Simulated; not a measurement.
# Ti2C2F6, a composed functional: a self-consistent calculation at fixed positions

Program: an electronic-structure code (development build), plane waves with its own PAW datasets. The cell is a known structure type with other elements put in, at an estimated volume. It was generated, and needn't be a real material.

## Input

Lengths are in Å, energies in eV and positions fractional. Keys for the starting density, mixing and convergence are left out.

```yaml
crystal:
  lattice:
    - [4.68913595, 0.0, 0.0]
    - [-2.34456797, 4.06091163, 0.0]
    - [0.0, -2.70727144, 4.5263075]
  atoms:
    - { symbol: Ti, position: [0.0, 0.0, 0.0] }
    - { symbol: Ti, position: [0.5, 0.0, 0.5] }
    - { symbol: C, position: [0.25, 0.5, 0.75] }
    - { symbol: C, position: [0.75, 0.5, 0.25] }
    - { symbol: F, position: [0.5401, 0.5, 0.75] }
    - { symbol: F, position: [0.25, 0.7901, 0.75] }
    - { symbol: F, position: [0.9599, 0.2099, 0.75] }
    - { symbol: F, position: [0.4599, 0.5, 0.25] }
    - { symbol: F, position: [0.75, 0.2099, 0.25] }
    - { symbol: F, position: [0.0401, 0.7901, 0.25] }
kpoints:
  mp_grid: { grid: [5, 5, 4], shift: [0.0, 0.5, 0.0] }
magnetization:
  spin_polarized: false
scf:
  occupations: { method: cold, width: 0.2855 }
  lower_state_search: "off"
hamiltonian:
  pseudopotentials: { kind: paw }
  xc:
    exchange: { pbe: { weight: 1.0, kappa: 0.937, mu: 0.204 } }
    correlation: pbe
total_charge: 2
basis:
  ecutwfc: 420
```

## Result

- Free energy: -10341.7809 eV per cell, -1034.1781 eV per atom (its zero depends on the PAW datasets)
- Energy extrapolated to zero smearing: -10341.7698 eV per cell
- Valence electrons: 72
- k-points at the start of the run: 33
- Spin: not polarised

Electrons near each atom are the smooth valence density's integral over a sphere (radii in Å: Ti 1.40, C 1.06, F 0.96). The spheres may overlap, only waves up to 11 Å⁻¹ are summed, and the values aren't ionic charges.

| Atom | Electrons |
|---|---|
| Ti 1 | 11.34 |
| Ti 2 | 11.34 |
| C 3 | 5.26 |
| C 4 | 5.26 |
| F 5 | 6.89 |
| F 6 | 6.89 |
| F 7 | 6.89 |
| F 8 | 6.89 |
| F 9 | 6.89 |
| F 10 | 6.89 |

Long-wave Fourier components of the smooth valence density, as its integral over the cell times exp(-iG·r), in electrons:

| h k l | d, Å | Re | Im |
|---|---|---|---|
| 0 1 0 | 3.485 | 5.55 | 0.00 |
| 1 0 -1 | 3.485 | 5.55 | 0.00 |
| 1 -1 1 | 3.485 | 5.55 | 0.00 |
| 0 1 -2 | 2.604 | 21.2 | 0.00 |
| 1 0 1 | 2.604 | 21.2 | 0.00 |
| 1 -1 -1 | 2.604 | 21.2 | 0.00 |
| 1 1 -1 | 2.345 | 2.66 | 0.00 |
| 1 -2 1 | 2.345 | 2.66 | 0.00 |
| 2 -1 0 | 2.345 | 2.66 | 0.00 |
| 0 0 2 | 2.263 | -17.2 | 0.00 |
| 1 1 0 | 2.082 | 19.9 | 0.00 |
| 1 -2 0 | 2.082 | -19.9 | 0.00 |
| 1 -2 2 | 2.082 | 19.9 | 0.00 |
| 2 -1 1 | 2.082 | -19.9 | 0.00 |

This state isn't known to be the ground state.
